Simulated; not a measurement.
# HfNi, PBE: a self-consistent calculation at fixed positions

Program: an electronic-structure code (development build), plane waves with its own PAW datasets. The cell is a known structure type with other elements put in, then strained and with its atoms displaced. It was generated, and needn't be a real material.

## Input

Lengths are in Å, energies in eV and positions fractional. Keys for the starting density, mixing and convergence are left out.

```yaml
crystal:
  lattice:
    - [3.0515, -0.029294, -0.005195]
    - [-0.029294, 3.06792, 0.011785]
    - [-0.005195, 0.011785, 3.051143]
  atoms:
    - { symbol: Hf, position: [0.96673, 0.00286, 0.022997] }
    - { symbol: Ni, position: [0.502241, 0.543553, 0.475393] }
kpoints:
  mp_grid: { grid: [6, 6, 6], shift: [0.5, 0.5, 0.5] }
magnetization:
  spin_polarized: false
scf:
  occupations: { method: fermi_dirac }
  lower_state_search: "off"
hamiltonian:
  pseudopotentials: { kind: paw }
  xc: pbe
basis:
  ecutwfc: 420
```

## Result

- Free energy: -21561.5549 eV per cell, -10780.7774 eV per atom (its zero depends on the PAW datasets)
- Energy extrapolated to zero smearing: -21561.5279 eV per cell
- Valence electrons: 44
- k-points at the start of the run: 108
- Spin: not polarised

Electrons near each atom are the smooth valence density's integral over a sphere (radii in Å: Hf 1.40, Ni 1.38). The spheres may overlap, only waves up to 11 Å⁻¹ are summed, and the values aren't ionic charges.

| Atom | Electrons |
|---|---|
| Hf 1 | 24.35 |
| Ni 2 | 18.11 |

Long-wave Fourier components of the smooth valence density, as its integral over the cell times exp(-iG·r), in electrons:

| h k l | d, Å | Re | Im |
|---|---|---|---|
| 0 1 0 | 3.067 | 4.39 | 3.44 |
| 1 0 0 | 3.051 | 3.46 | 3.87 |
| 0 0 1 | 3.051 | 3.83 | -4.69 |
| 1 -1 0 | 2.184 | 23.8 | 5.88 |
| 0 1 1 | 2.171 | 24.2 | -3.47 |
| 1 0 -1 | 2.161 | 23.3 | 2.69 |
| 0 1 -1 | 2.155 | 23.1 | -2.96 |
| 1 0 1 | 2.154 | 24.1 | 2.40 |
| 1 1 0 | 2.143 | 23.4 | -0.66 |
| 1 -1 -1 | 1.783 | 0.47 | 2.82 |
| 1 -1 1 | 1.770 | 1.85 | -2.88 |
| 1 1 1 | 1.756 | 1.12 | 1.70 |
| 1 1 -1 | 1.751 | 1.37 | 7.29 |
| 0 2 0 | 1.534 | 15.0 | -4.47 |

This state isn't known to be the ground state.
